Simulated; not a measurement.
# Os2, LDA with spin-orbit coupling: a self-consistent calculation at fixed positions

Program: an electronic-structure code (development build), plane waves with its own PAW datasets. The cell matches entry 8104267 of the Crystallography Open Database, at 1.038 times its volume per atom.

## Input

Lengths are in Å, energies in eV and positions fractional. Keys for the starting density, mixing and convergence are left out.

```yaml
crystal:
  lattice:
    - [2.76408969, 0.0, 0.0]
    - [-1.38204485, 2.39377579, 0.0]
    - [0.0, 0.0, 4.364544]
  atoms:
    - { symbol: Os, position: [0.3333, 0.6667, 0.25], spin: 2, spin_axis: [0.0, 0.0, 1.0] }
    - { symbol: Os, position: [0.6666, 0.3333, 0.75], spin: 2, spin_axis: [0.0, 0.0, 1.0] }
kpoints:
  mp_grid: { grid: [7, 7, 4], shift: [0.0, 0.0, 0.0] }
magnetization:
  noncollinear: true
  spin_orbit: true
scf:
  occupations: { method: fermi_dirac }
hamiltonian:
  pseudopotentials: { kind: paw_fr }
  xc: lda
basis:
  ecutwfc: 420
```

## Result

- Free energy: -22293.1409 eV per cell, -11146.5704 eV per atom (its zero depends on the PAW datasets)
- Energy extrapolated to zero smearing: -22293.1100 eV per cell
- Valence electrons: 32
- k-points at the start of the run: 48
- Spin: spinor wavefunctions, with every site's spin moment under 0.01 μB

Electrons near each atom are the smooth valence density's integral over a sphere (radii in Å: Os 1.40). The spheres may overlap, only waves up to 11 Å⁻¹ are summed, and the values aren't ionic charges.

| Atom | Electrons |
|---|---|
| Os 1 | 15.10 |
| Os 2 | 15.10 |

Long-wave Fourier components of the smooth valence density, as its integral over the cell times exp(-iG·r), in electrons:

| h k l | d, Å | Re | Im |
|---|---|---|---|
| 0 1 0 | 2.394 | -6.80 | 0.00 |
| 1 -1 0 | 2.394 | -6.80 | 0.00 |
| 1 0 0 | 2.394 | -6.80 | 0.00 |
| 0 0 2 | 2.182 | -11.8 | 0.00 |
| 0 1 1 | 2.099 | 9.54 | 0.00 |
| 0 1 -1 | 2.099 | -9.54 | 0.00 |
| 1 0 1 | 2.099 | -9.54 | 0.00 |
| 1 0 -1 | 2.099 | 9.54 | 0.00 |
| 1 -1 1 | 2.099 | 9.54 | 0.00 |
| 1 -1 -1 | 2.099 | -9.54 | 0.00 |
| 0 1 2 | 1.613 | 3.13 | 0.00 |
| 0 1 -2 | 1.613 | 3.13 | 0.00 |
| 1 0 2 | 1.613 | 3.14 | 0.00 |
| 1 0 -2 | 1.613 | 3.14 | 0.00 |

This state isn't known to be the ground state.
